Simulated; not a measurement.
# LuRb3, PBE: a self-consistent calculation at fixed positions

Program: an electronic-structure code (development build), plane waves with its own PAW datasets. The cell is a known structure type with other elements put in, then strained and with its atoms displaced. It was generated, and needn't be a real material.

## Input

Lengths are in Å, energies in eV and positions fractional. Keys for the starting density, mixing and convergence are left out.

```yaml
crystal:
  lattice:
    - [5.355716, 0.015038, -0.024872]
    - [0.015038, 5.293215, 0.060443]
    - [-0.024872, 0.060443, 5.284314]
  atoms:
    - { symbol: Lu, position: [0.983462, 0.990314, 0.012292] }
    - { symbol: Rb, position: [0.997079, 0.536192, 0.509935] }
    - { symbol: Rb, position: [0.529415, 0.986038, 0.49013] }
    - { symbol: Rb, position: [0.501572, 0.506889, 0.010536] }
kpoints:
  mp_grid: { grid: [4, 4, 4], shift: [0.5, 0.0, 0.5] }
magnetization:
  spin_polarized: false
scf:
  occupations: { method: fermi_dirac }
  lower_state_search: "off"
hamiltonian:
  pseudopotentials: { kind: paw }
  xc: pbe
basis:
  ecutwfc: 420
```

## Result

- Free energy: -24530.1009 eV per cell, -6132.5252 eV per atom (its zero depends on the PAW datasets)
- Energy extrapolated to zero smearing: -24530.0173 eV per cell
- Valence electrons: 52
- k-points at the start of the run: 32
- Spin: not polarised

Electrons near each atom are the smooth valence density's integral over a sphere (radii in Å: Lu 1.40, Rb 1.40). The spheres may overlap, only waves up to 11 Å⁻¹ are summed, and the values aren't ionic charges.

| Atom | Electrons |
|---|---|
| Lu 1 | 22.76 |
| Rb 2 | 7.53 |
| Rb 3 | 7.53 |
| Rb 4 | 7.53 |

Long-wave Fourier components of the smooth valence density, as its integral over the cell times exp(-iG·r), in electrons:

| h k l | d, Å | Re | Im |
|---|---|---|---|
| 1 0 0 | 5.356 | 15.0 | 3.64 |
| 0 1 0 | 5.292 | 15.1 | 3.65 |
| 0 0 1 | 5.283 | 14.9 | -2.09 |
| 0 1 1 | 3.782 | 13.7 | -1.97 |
| 1 0 -1 | 3.779 | 13.4 | 1.49 |
| 1 1 0 | 3.775 | 13.7 | 4.43 |
| 1 -1 0 | 3.753 | 14.1 | 1.12 |
| 1 0 1 | 3.743 | 13.7 | 0.51 |
| 0 1 -1 | 3.697 | 13.5 | 1.54 |
| 1 -1 -1 | 3.093 | 29.5 | 2.40 |
| 1 1 1 | 3.086 | 29.8 | -0.24 |
| 1 1 -1 | 3.058 | 29.2 | 2.96 |
| 1 -1 1 | 3.027 | 29.4 | -0.85 |
| 2 0 0 | 2.678 | 26.1 | 2.09 |

This state isn't known to be the ground state.
